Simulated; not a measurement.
# CeCr5, PBE +U: a self-consistent calculation at fixed positions

Program: an electronic-structure code (development build), plane waves with its own PAW datasets. The cell is a known structure type with other elements put in, at an estimated volume. It was generated, and needn't be a real material.

## Input

Lengths are in Å, energies in eV and positions fractional. Keys for the starting density, mixing and convergence are left out.

```yaml
crystal:
  lattice:
    - [2.57086429, 4.45286539, 0.0]
    - [-2.57086429, 4.45286539, 0.0]
    - [0.0, 0.0, 4.03966107]
  atoms:
    - { symbol: Ce, position: [0.0, 0.0, 0.0], spin: 1.0 }
    - { symbol: Cr, position: [0.5, 0.5, 0.5], spin: -3.0 }
    - { symbol: Cr, position: [0.5, 0.0, 0.5], spin: 3.0 }
    - { symbol: Cr, position: [0.0, 0.5, 0.5], spin: -3.0 }
    - { symbol: Cr, position: [0.3333, 0.3334, 0.0], spin: 3.0 }
    - { symbol: Cr, position: [0.6666, 0.6667, 0.0], spin: -3.0 }
kpoints:
  mp_grid: { grid: [4, 4, 5], shift: [0.0, 0.0, 0.5] }
magnetization:
  spin_polarized: true
scf:
  occupations: { method: methfessel_paxton, width: 0.0212 }
hamiltonian:
  pseudopotentials: { kind: paw }
  xc: pbe
  hubbard:
    projectors: all-electron-ortho-atomic
    sites:
      - { species: Ce, l: f, u: 4.42, j: 0.9 }
      - { species: Cr, l: d, u: 3.12, j: 0.44 }
basis:
  ecutwfc: 420
```

## Result

- Free energy: -23450.3716 eV per cell, -3908.3953 eV per atom (its zero depends on the PAW datasets)
- Energy extrapolated to zero smearing: -23450.3716 eV per cell
- Valence electrons: 82
- k-points at the start of the run: 42 (the crystal's symmetry wasn't imposed)
- Spin: collinear
- Total spin moment of the cell: about -3.5 μB

Electrons near each atom are the smooth valence density's integral over a sphere (radii in Å: Ce 1.40, Cr 1.40). The spheres may overlap, only waves up to 11 Å⁻¹ are summed, and the values aren't ionic charges. The spin moments are the program's own, from other spheres that don't overlap.

| Atom | Electrons | Spin moment, μB |
|---|---|---|
| Ce 1 | 9.54 | 1.02 |
| Cr 2 | 13.70 | -3.43 |
| Cr 3 | 13.70 | -3.44 |
| Cr 4 | 13.70 | -3.43 |
| Cr 5 | 13.74 | 3.22 |
| Cr 6 | 13.74 | 3.22 |

Long-wave Fourier components of the smooth valence density, as its integral over the cell times exp(-iG·r), in electrons:

| h k l | d, Å | Re | Im |
|---|---|---|---|
| 0 1 0 | 4.453 | -15.5 | 0.00 |
| 1 0 0 | 4.453 | -15.4 | 0.00 |
| 1 1 0 | 4.453 | -15.4 | 0.00 |
| 0 0 1 | 4.040 | -4.08 | 0.00 |
| 0 1 1 | 2.992 | 4.58 | 0.00 |
| 0 1 -1 | 2.992 | 4.58 | 0.00 |
| 1 0 1 | 2.992 | 4.57 | 0.00 |
| 1 0 -1 | 2.992 | 4.57 | 0.00 |
| 1 1 1 | 2.992 | 4.58 | 0.00 |
| 1 1 -1 | 2.992 | 4.57 | 0.00 |
| 1 -1 0 | 2.571 | 11.8 | 0.01 |
| 1 2 0 | 2.571 | 11.8 | -0.01 |
| 2 1 0 | 2.571 | 11.8 | 0.01 |
| 0 2 0 | 2.226 | 17.1 | 0.00 |

This state isn't known to be the ground state. An open f shell has many self-consistent states, and a run often ends in a higher one.
